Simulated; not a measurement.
# SrCl5, r2SCAN: a self-consistent calculation at fixed positions

Program: an electronic-structure code (development build), plane waves with its own PAW datasets. The system is an isolated atom, molecule or cluster in a periodic box.

## Input

Lengths are in Å, energies in eV and positions fractional. Keys for the starting density, mixing and convergence are left out.

```yaml
crystal:
  lattice:
    - [16.405693, 0.0, 0.0]
    - [0.0, 16.405693, 0.0]
    - [0.0, 0.0, 16.405693]
  atoms:
    - { symbol: Sr, position: [0.5, 0.5, 0.5] }
    - { symbol: Cl, position: [0.683871388, 0.5, 0.5] }
    - { symbol: Cl, position: [0.408064306, 0.659237293, 0.5] }
    - { symbol: Cl, position: [0.408064306, 0.340762707, 0.5] }
    - { symbol: Cl, position: [0.5, 0.5, 0.683871388] }
    - { symbol: Cl, position: [0.5, 0.5, 0.316128612] }
kpoints:
  mp_grid: { grid: [1, 1, 1], shift: [0.0, 0.0, 0.0] }
magnetization:
  spin_polarized: false
scf:
  occupations: { method: fermi_dirac }
  lower_state_search: "off"
hamiltonian:
  pseudopotentials: { kind: paw }
  xc: r2scan
basis:
  ecutwfc: 500
```

## Result

- Free energy: -8975.7059 eV per cell, -1495.9510 eV per atom (its zero depends on the PAW datasets)
- Energy extrapolated to zero smearing: -8975.3182 eV per cell
- Valence electrons: 45
- k-points at the start of the run: 1
- Spin: not polarised

Electrons near each atom are the smooth valence density's integral over a sphere (radii in Å: Sr 1.40, Cl 1.28). The spheres may overlap, only waves up to 11 Å⁻¹ are summed, and the values aren't ionic charges.

| Atom | Electrons |
|---|---|
| Sr 1 | 7.90 |
| Cl 2 | 5.99 |
| Cl 3 | 5.98 |
| Cl 4 | 5.98 |
| Cl 5 | 5.98 |
| Cl 6 | 5.98 |

Long-wave Fourier components of the smooth valence density, as its integral over the cell times exp(-iG·r), in electrons:

| h k l | d, Å | Re | Im |
|---|---|---|---|
| 0 0 1 | 16.406 | -35.5 | 0.00 |
| 0 1 0 | 16.406 | -37.4 | 0.00 |
| 1 0 0 | 16.406 | -37.4 | -1.23 |
| 0 1 1 | 11.601 | 28.4 | 0.00 |
| 0 1 -1 | 11.601 | 28.4 | 0.00 |
| 1 0 1 | 11.601 | 28.4 | 1.20 |
| 1 0 -1 | 11.601 | 28.4 | 1.20 |
| 1 1 0 | 11.601 | 31.2 | -2.21 |
| 1 -1 0 | 11.601 | 31.2 | -2.21 |
| 1 1 1 | 9.472 | -22.5 | 2.16 |
| 1 1 -1 | 9.472 | -22.5 | 2.16 |
| 1 -1 1 | 9.472 | -22.5 | 2.16 |
| 1 -1 -1 | 9.472 | -22.5 | 2.16 |
| 0 0 2 | 8.203 | 19.0 | 0.00 |

This state isn't known to be the ground state.
